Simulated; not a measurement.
# Nb2Cu4Se8K2, revPBE: a self-consistent calculation at fixed positions

Program: an electronic-structure code (development build), plane waves with its own PAW datasets. The cell is strained, with displaced atoms. It was generated, and needn't be a real material.

## Input

Lengths are in Å, energies in eV and positions fractional. Keys for the starting density, mixing and convergence are left out.

```yaml
crystal:
  lattice:
    - [-7.680523, -0.011893, 0.083663]
    - [-0.061973, -0.044236, 5.76577]
    - [-0.01637, 9.293196, 2.809493]
  atoms:
    - { symbol: Nb, position: [0.756409, 0.385907, 0.225204] }
    - { symbol: Nb, position: [0.254908, 0.601867, 0.775118] }
    - { symbol: Cu, position: [0.006556, 0.4861, 0.000634] }
    - { symbol: Cu, position: [0.497795, 0.476309, 0.007719] }
    - { symbol: Se, position: [0.745194, 0.749481, 0.015358] }
    - { symbol: Se, position: [0.253854, 0.753825, 0.988618] }
    - { symbol: K, position: [0.739062, 0.92444, 0.632655] }
    - { symbol: K, position: [0.251498, 0.54526, 0.36979] }
    - { symbol: Se, position: [0.744239, 0.516292, 0.432646] }
    - { symbol: Se, position: [0.241381, 0.963777, 0.576414] }
    - { symbol: Cu, position: [0.755493, 0.894725, 0.205779] }
    - { symbol: Cu, position: [0.259508, 0.103958, 0.786077] }
    - { symbol: Se, position: [0.010885, 0.141666, 0.220571] }
    - { symbol: Se, position: [0.995174, 0.371238, 0.780742] }
    - { symbol: Se, position: [0.503076, 0.138718, 0.224496] }
    - { symbol: Se, position: [0.498194, 0.360693, 0.78104] }
kpoints:
  mp_grid: { grid: [3, 3, 2], shift: [0.5, 0.5, 0.5] }
magnetization:
  spin_polarized: false
scf:
  occupations: { method: fermi_dirac, width: 0.0594 }
  lower_state_search: "off"
hamiltonian:
  pseudopotentials: { kind: paw }
  xc: revpbe
basis:
  ecutwfc: 420
```

## Result

- Free energy: -82510.1890 eV per cell, -5156.8868 eV per atom (its zero depends on the PAW datasets)
- Energy extrapolated to zero smearing: -82510.1890 eV per cell
- Valence electrons: 248
- k-points at the start of the run: 9
- Spin: not polarised

Electrons near each atom are the smooth valence density's integral over a sphere (radii in Å: Nb 1.40, Cu 1.40, Se 1.40, K 1.40). The spheres may overlap, only waves up to 11 Å⁻¹ are summed, and the values aren't ionic charges.

| Atom | Electrons |
|---|---|
| Nb 1 | 11.58 |
| Nb 2 | 11.63 |
| Cu 3 | 18.63 |
| Cu 4 | 18.64 |
| Se 5 | 15.24 |
| Se 6 | 15.18 |
| K 7 | 7.81 |
| K 8 | 7.79 |
| Se 9 | 15.15 |
| Se 10 | 15.14 |
| Cu 11 | 18.74 |
| Cu 12 | 18.70 |
| Se 13 | 15.15 |
| Se 14 | 15.15 |
| Se 15 | 15.15 |
| Se 16 | 15.27 |

Long-wave Fourier components of the smooth valence density, as its integral over the cell times exp(-iG·r), in electrons:

| h k l | d, Å | Re | Im |
|---|---|---|---|
| 0 0 1 | 9.314 | 52.6 | -0.37 |
| 1 0 0 | 7.679 | -1.54 | -1.45 |
| 1 0 -1 | 5.934 | -58.6 | 0.68 |
| 1 0 1 | 5.917 | 57.9 | -1.69 |
| 0 1 0 | 5.531 | -24.5 | -9.34 |
| 0 1 1 | 5.483 | -24.1 | -4.61 |
| 0 0 2 | 4.657 | -22.1 | -3.75 |
| 1 1 0 | 4.535 | -9.01 | -12.6 |
| 1 1 1 | 4.504 | 5.86 | 15.6 |
| 1 -1 0 | 4.443 | 7.98 | -14.9 |
| 1 -1 -1 | 4.421 | -9.51 | 18.9 |
| 0 1 -1 | 4.258 | -33.5 | 21.0 |
| 0 1 2 | 4.192 | -32.7 | 18.0 |
| 1 0 -2 | 3.987 | -17.1 | 1.69 |

This state isn't known to be the ground state.
